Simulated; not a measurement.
# Te2Dy6Fe, r2SCAN: a self-consistent calculation at fixed positions

Program: an electronic-structure code (development build), plane waves with its own PAW datasets. The cell is strained, with displaced atoms. It was generated, and needn't be a real material.

## Input

Lengths are in Å, energies in eV and positions fractional. Keys for the starting density, mixing and convergence are left out.

```yaml
crystal:
  lattice:
    - [7.918828, -0.090934, -0.048197]
    - [-4.038165, 7.164126, 0.051739]
    - [-0.023471, 0.015543, 3.992296]
  atoms:
    - { symbol: Te, position: [0.3245, 0.665798, 0.977534] }
    - { symbol: Te, position: [0.674383, 0.333035, 0.001634] }
    - { symbol: Dy, position: [0.577092, 0.989855, 0.492457], spin: 5.0 }
    - { symbol: Dy, position: [0.413333, 0.403543, 0.495345], spin: -5.0 }
    - { symbol: Dy, position: [0.992977, 0.588191, 0.4951], spin: 5.0 }
    - { symbol: Fe, position: [0.007474, 0.996494, 0.48618], spin: -4.0 }
    - { symbol: Dy, position: [0.252376, 0.994176, 0.028402], spin: 5.0 }
    - { symbol: Dy, position: [0.757774, 0.734853, 0.960738], spin: -5.0 }
    - { symbol: Dy, position: [0.019004, 0.234702, 0.974139], spin: 5.0 }
kpoints:
  mp_grid: { grid: [3, 3, 5], shift: [0.5, 0.0, 0.5] }
magnetization:
  spin_polarized: true
scf:
  occupations: { method: fermi_dirac, width: 0.0833 }
hamiltonian:
  pseudopotentials: { kind: paw }
  xc: r2scan
basis:
  ecutwfc: 500
```

## Result

- Free energy: -82190.0020 eV per cell, -9132.2224 eV per atom (its zero depends on the PAW datasets)
- Energy extrapolated to zero smearing: -82189.7756 eV per cell
- Valence electrons: 168
- k-points at the start of the run: 23
- Spin: collinear
- Total spin moment of the cell: about 10.1 μB

Electrons near each atom are the smooth valence density's integral over a sphere (radii in Å: Te 1.40, Dy 1.40, Fe 1.40). The spheres may overlap, only waves up to 11 Å⁻¹ are summed, and the values aren't ionic charges. The spin moments are the program's own, from other spheres that don't overlap.

| Atom | Electrons | Spin moment, μB |
|---|---|---|
| Te 1 | 14.36 | 0.01 |
| Te 2 | 14.37 | 0.01 |
| Dy 3 | 17.86 | 4.74 |
| Dy 4 | 17.87 | -4.57 |
| Dy 5 | 17.90 | 4.83 |
| Fe 6 | 15.56 | -2.49 |
| Dy 7 | 17.96 | 5.02 |
| Dy 8 | 17.92 | -4.57 |
| Dy 9 | 17.90 | 5.01 |

Long-wave Fourier components of the smooth valence density, as the integral over the cell of the density times exp(-iG·r), in electrons:

| h k l | d, Å | Re | Im |
|---|---|---|---|
| 0 1 0 | 7.117 | 6.61 | 1.32 |
| 1 -1 0 | 6.986 | 8.02 | -5.92 |
| 1 0 0 | 6.854 | 7.22 | -3.06 |
| 1 -2 0 | 4.111 | -0.79 | 5.55 |
| 1 1 0 | 4.030 | 0.64 | -3.70 |
| 0 0 1 | 3.992 | 8.91 | 2.16 |
| 2 -1 0 | 3.958 | 11.3 | -0.41 |
| 0 2 0 | 3.559 | 13.3 | -1.51 |
| 0 1 1 | 3.493 | -2.26 | -4.72 |
| 2 -2 0 | 3.493 | 15.7 | 0.40 |
| 1 -1 -1 | 3.487 | 6.71 | -2.59 |
| 0 1 -1 | 3.470 | 2.49 | 3.87 |
| 1 0 -1 | 3.459 | 6.39 | -2.30 |
| 1 -1 1 | 3.445 | -4.23 | 2.64 |

This state isn't known to be the ground state. An open f shell has many self-consistent states, and a run often ends in a higher one.
